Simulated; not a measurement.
# Cr4Te3, r2SCAN: a self-consistent calculation at fixed positions

Program: an electronic-structure code (development build), plane waves with its own PAW datasets. The cell is a crystal's, with a point defect. It was generated, and needn't be a real material.

## Input

Lengths are in Å, energies in eV and positions fractional. Keys for the starting density, mixing and convergence are left out.

```yaml
crystal:
  lattice:
    - [6.14534, 3.540147, -0.003537]
    - [-2.058177, 3.557001, -0.000486]
    - [-0.00238, -0.00225, 6.435459]
  atoms:
    - { symbol: Cr, position: [0.001187, 0.008241, 0.054797] }
    - { symbol: Cr, position: [0.486507, 0.49211, 0.985662] }
    - { symbol: Cr, position: [0.006284, 0.00192, 0.494856] }
    - { symbol: Cr, position: [0.510565, 0.490872, 0.489826] }
    - { symbol: Te, position: [0.171669, 0.498282, 0.269121] }
    - { symbol: Te, position: [0.679747, 0.959286, 0.279525] }
    - { symbol: Te, position: [0.85843, 0.471691, 0.767141] }
kpoints:
  mp_grid: { grid: [3, 5, 3], shift: [0.0, 0.0, 0.5] }
magnetization:
  spin_polarized: false
scf:
  occupations: { method: fermi_dirac, width: 0.0605 }
  lower_state_search: "off"
hamiltonian:
  pseudopotentials: { kind: paw }
  xc: r2scan
basis:
  ecutwfc: 500
```

## Result

- Free energy: -34504.3526 eV per cell, -4929.1932 eV per atom (its zero depends on the PAW datasets)
- Energy extrapolated to zero smearing: -34504.2143 eV per cell
- Valence electrons: 104
- k-points at the start of the run: 23
- Spin: not polarised

Electrons near each atom are the smooth valence density's integral over a sphere (radii in Å: Cr 1.40, Te 1.40). The spheres may overlap, only waves up to 11 Å⁻¹ are summed, and the values aren't ionic charges.

| Atom | Electrons |
|---|---|
| Cr 1 | 13.01 |
| Cr 2 | 12.69 |
| Cr 3 | 13.02 |
| Cr 4 | 12.90 |
| Te 5 | 14.19 |
| Te 6 | 14.18 |
| Te 7 | 14.10 |

Long-wave Fourier components of the smooth valence density, as its integral over the cell times exp(-iG·r), in electrons:

| h k l | d, Å | Re | Im |
|---|---|---|---|
| 1 0 0 | 7.092 | 9.72 | 10.6 |
| 0 0 1 | 6.436 | -3.54 | -18.1 |
| 1 0 -1 | 4.768 | 10.0 | -3.71 |
| 1 0 1 | 4.763 | -8.94 | 1.48 |
| 0 1 0 | 4.109 | -11.8 | -1.11 |
| 1 -1 0 | 3.559 | 26.1 | 12.4 |
| 1 1 0 | 3.553 | 23.9 | 8.30 |
| 2 0 0 | 3.546 | 26.0 | -7.24 |
| 0 1 -1 | 3.464 | -6.49 | 12.9 |
| 0 1 1 | 3.463 | 1.86 | -14.9 |
| 0 0 2 | 3.218 | 7.62 | 5.58 |
| 1 -1 -1 | 3.115 | -24.6 | 3.24 |
| 1 -1 1 | 3.114 | 23.6 | -5.87 |
| 1 1 -1 | 3.111 | -23.2 | -4.63 |

This state isn't known to be the ground state.
